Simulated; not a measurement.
# TlAlF4, PBE: a self-consistent calculation at fixed positions

Program: an electronic-structure code (development build), plane waves with its own PAW datasets. The cell is a slab in vacuum. It was generated, and needn't be a real material.

## Input

Lengths are in Å, energies in eV and positions fractional. Keys for the starting density, mixing and convergence are left out.

```yaml
crystal:
  lattice:
    - [3.684708, 0.0, 0.0]
    - [-0.052619, 6.167521, 0.0]
    - [0.0, 0.0, 13.706586]
  atoms:
    - { symbol: Tl, position: [0.985784, 0.001103, 0.066769] }
    - { symbol: Al, position: [0.478844, 0.485399, 0.198886] }
    - { symbol: F, position: [0.979796, 0.523831, 0.192059] }
    - { symbol: F, position: [0.510416, 0.510029, 0.070221] }
    - { symbol: F, position: [0.476315, 0.213718, 0.205172] }
    - { symbol: F, position: [0.478522, 0.796945, 0.203317] }
kpoints:
  mp_grid: { grid: [5, 3, 1], shift: [0.0, 0.5, 0.0] }
magnetization:
  spin_polarized: false
scf:
  occupations: { method: fermi_dirac }
  lower_state_search: "off"
hamiltonian:
  pseudopotentials: { kind: paw }
  xc: pbe
basis:
  ecutwfc: 420
```

## Result

- Free energy: -15219.7736 eV per cell, -2536.6289 eV per atom (its zero depends on the PAW datasets)
- Energy extrapolated to zero smearing: -15219.7736 eV per cell
- Valence electrons: 44
- k-points at the start of the run: 8
- Spin: not polarised

Electrons near each atom are the smooth valence density's integral over a sphere (radii in Å: Tl 1.40, Al 1.40, F 0.96). The spheres may overlap, only waves up to 11 Å⁻¹ are summed, and the values aren't ionic charges.

| Atom | Electrons |
|---|---|
| Tl 1 | 11.04 |
| Al 2 | 4.16 |
| F 3 | 6.78 |
| F 4 | 6.74 |
| F 5 | 6.75 |
| F 6 | 6.68 |

Long-wave Fourier components of the smooth valence density, as its integral over the cell times exp(-iG·r), in electrons:

| h k l | d, Å | Re | Im |
|---|---|---|---|
| 0 0 1 | 13.707 | 25.0 | -30.5 |
| 0 0 2 | 6.853 | -6.19 | -26.7 |
| 0 1 0 | 6.168 | -0.84 | 1.14 |
| 0 1 1 | 5.624 | 2.28 | 3.42 |
| 0 1 -1 | 5.624 | 0.55 | -2.11 |
| 0 1 2 | 4.584 | 5.83 | 0.88 |
| 0 1 -2 | 4.584 | 4.04 | -1.47 |
| 0 0 3 | 4.569 | -11.9 | -3.33 |
| 1 0 0 | 3.685 | -4.52 | 0.09 |
| 0 1 3 | 3.671 | 4.88 | -3.73 |
| 0 1 -3 | 3.671 | 4.60 | 2.28 |
| 1 0 1 | 3.558 | -0.13 | 6.48 |
| 1 0 -1 | 3.558 | 0.94 | -4.94 |
| 0 0 4 | 3.427 | 3.78 | 3.58 |

This state isn't known to be the ground state.
